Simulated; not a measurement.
# GaCu3N, PBE with spin-orbit coupling: a self-consistent calculation at fixed positions

Program: an electronic-structure code (development build), plane waves with its own PAW datasets. The cell is a known structure type with other elements put in, then strained and with its atoms displaced. It was generated, and needn't be a real material.

## Input

Lengths are in Å, energies in eV and positions fractional. Keys for the starting density, mixing and convergence are left out.

```yaml
crystal:
  lattice:
    - [3.947193, 0.003406, 0.017117]
    - [0.003406, 3.927919, -0.012501]
    - [0.017117, -0.012501, 3.90649]
  atoms:
    - { symbol: Ga, position: [0.002822, 0.977937, 0.005259] }
    - { symbol: Cu, position: [0.001514, 0.488876, 0.506477], spin: 1, spin_axis: [0.00438, -0.0032, 0.99999] }
    - { symbol: Cu, position: [0.505484, 0.99195, 0.493833], spin: 1, spin_axis: [0.00438, -0.0032, 0.99999] }
    - { symbol: Cu, position: [0.499337, 0.507322, 0.996705], spin: 1, spin_axis: [0.00438, -0.0032, 0.99999] }
    - { symbol: "N", position: [0.503091, 0.492955, 0.492452] }
kpoints:
  mp_grid: { grid: [5, 5, 5], shift: [0.5, 0.5, 0.5] }
magnetization:
  noncollinear: true
  spin_orbit: true
scf:
  occupations: { method: fermi_dirac }
hamiltonian:
  pseudopotentials: { kind: paw_fr }
  xc: pbe
basis:
  ecutwfc: 420
```

## Result

- Free energy: -24042.1469 eV per cell, -4808.4294 eV per atom (its zero depends on the PAW datasets)
- Energy extrapolated to zero smearing: -24042.1146 eV per cell
- Valence electrons: 75
- k-points at the start of the run: 125
- Spin: spinor wavefunctions, with every site's spin moment under 0.01 μB

Electrons near each atom are the smooth valence density's integral over a sphere (radii in Å: Ga 1.40, Cu 1.40, N 1.02). The spheres may overlap, only waves up to 11 Å⁻¹ are summed, and the values aren't ionic charges.

| Atom | Electrons |
|---|---|
| Ga 1 | 11.96 |
| Cu 2 | 18.85 |
| Cu 3 | 18.88 |
| Cu 4 | 18.92 |
| N 5 | 4.96 |

Long-wave Fourier components of the smooth valence density, as its integral over the cell times exp(-iG·r), in electrons:

| h k l | d, Å | Re | Im |
|---|---|---|---|
| 1 0 0 | 3.947 | -9.72 | 0.23 |
| 0 1 0 | 3.928 | -9.78 | 1.68 |
| 0 0 1 | 3.906 | -9.69 | -0.16 |
| 1 0 1 | 2.789 | -2.20 | 0.07 |
| 1 1 0 | 2.787 | -2.26 | -0.54 |
| 1 -1 0 | 2.782 | -2.25 | 1.46 |
| 0 1 -1 | 2.779 | -2.40 | 3.80 |
| 1 0 -1 | 2.764 | -2.26 | -1.32 |
| 0 1 1 | 2.761 | -2.23 | 0.72 |
| 1 -1 1 | 2.277 | 42.3 | -2.58 |
| 1 1 1 | 2.270 | 42.4 | 1.14 |
| 1 1 -1 | 2.267 | 42.2 | 1.41 |
| 1 -1 -1 | 2.255 | 42.1 | -2.29 |
| 2 0 0 | 1.974 | 42.6 | -1.21 |

This state isn't known to be the ground state.
